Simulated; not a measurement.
# Sb2Na6, PBE: a self-consistent calculation at fixed positions

Program: an electronic-structure code (development build), plane waves with its own PAW datasets. The cell is a known structure type with other elements put in, then strained and with its atoms displaced. It was generated, and needn't be a real material.

## Input

Lengths are in Å, energies in eV and positions fractional. Keys for the starting density, mixing and convergence are left out.

```yaml
crystal:
  lattice:
    - [5.070338, 0.001155, -0.020623]
    - [-2.534168, 4.533852, -0.001231]
    - [-0.03643, -0.023544, 9.122344]
  atoms:
    - { symbol: Sb, position: [0.33779, 0.609416, 0.247843] }
    - { symbol: Sb, position: [0.689983, 0.351641, 0.743268] }
    - { symbol: Na, position: [0.980459, 0.97868, 0.25661] }
    - { symbol: Na, position: [0.015044, 0.997214, 0.735281] }
    - { symbol: Na, position: [0.327937, 0.649842, 0.583799] }
    - { symbol: Na, position: [0.657672, 0.358884, 0.076361] }
    - { symbol: Na, position: [0.344632, 0.676113, 0.905204] }
    - { symbol: Na, position: [0.679055, 0.35564, 0.404831] }
kpoints:
  mp_grid: { grid: [4, 4, 2], shift: [0.0, 0.5, 0.5] }
magnetization:
  spin_polarized: false
scf:
  occupations: { method: fermi_dirac }
  lower_state_search: "off"
hamiltonian:
  pseudopotentials: { kind: paw }
  xc: pbe
basis:
  ecutwfc: 420
```

## Result

- Free energy: -21890.5101 eV per cell, -2736.3138 eV per atom (its zero depends on the PAW datasets)
- Energy extrapolated to zero smearing: -21890.5100 eV per cell
- Valence electrons: 84
- k-points at the start of the run: 16
- Spin: not polarised

Electrons near each atom are the smooth valence density's integral over a sphere (radii in Å: Sb 1.40, Na 1.40). The spheres may overlap, only waves up to 11 Å⁻¹ are summed, and the values aren't ionic charges.

| Atom | Electrons |
|---|---|
| Sb 1 | 13.23 |
| Sb 2 | 13.21 |
| Na 3 | 8.38 |
| Na 4 | 8.37 |
| Na 5 | 8.31 |
| Na 6 | 8.32 |
| Na 7 | 8.29 |
| Na 8 | 8.33 |

Long-wave Fourier components of the smooth valence density, as its integral over the cell times exp(-iG·r), in electrons:

| h k l | d, Å | Re | Im |
|---|---|---|---|
| 0 0 1 | 9.122 | -1.35 | 0.28 |
| 0 0 2 | 4.561 | -25.1 | -0.79 |
| 0 1 0 | 4.534 | -18.5 | 0.21 |
| 1 0 0 | 4.426 | -10.6 | 1.33 |
| 1 -1 0 | 4.425 | -5.34 | 0.16 |
| 0 1 -1 | 4.069 | -4.40 | -2.23 |
| 0 1 1 | 4.052 | 4.03 | 3.13 |
| 1 0 -1 | 3.997 | 2.54 | -1.32 |
| 1 -1 -1 | 3.988 | -7.35 | 4.58 |
| 1 -1 1 | 3.974 | 6.88 | -5.70 |
| 1 0 1 | 3.967 | -6.96 | 1.32 |
| 0 1 -2 | 3.224 | -7.06 | 0.26 |
| 0 1 2 | 3.208 | -8.54 | 0.74 |
| 1 0 -2 | 3.192 | -10.6 | 0.26 |

This state isn't known to be the ground state.
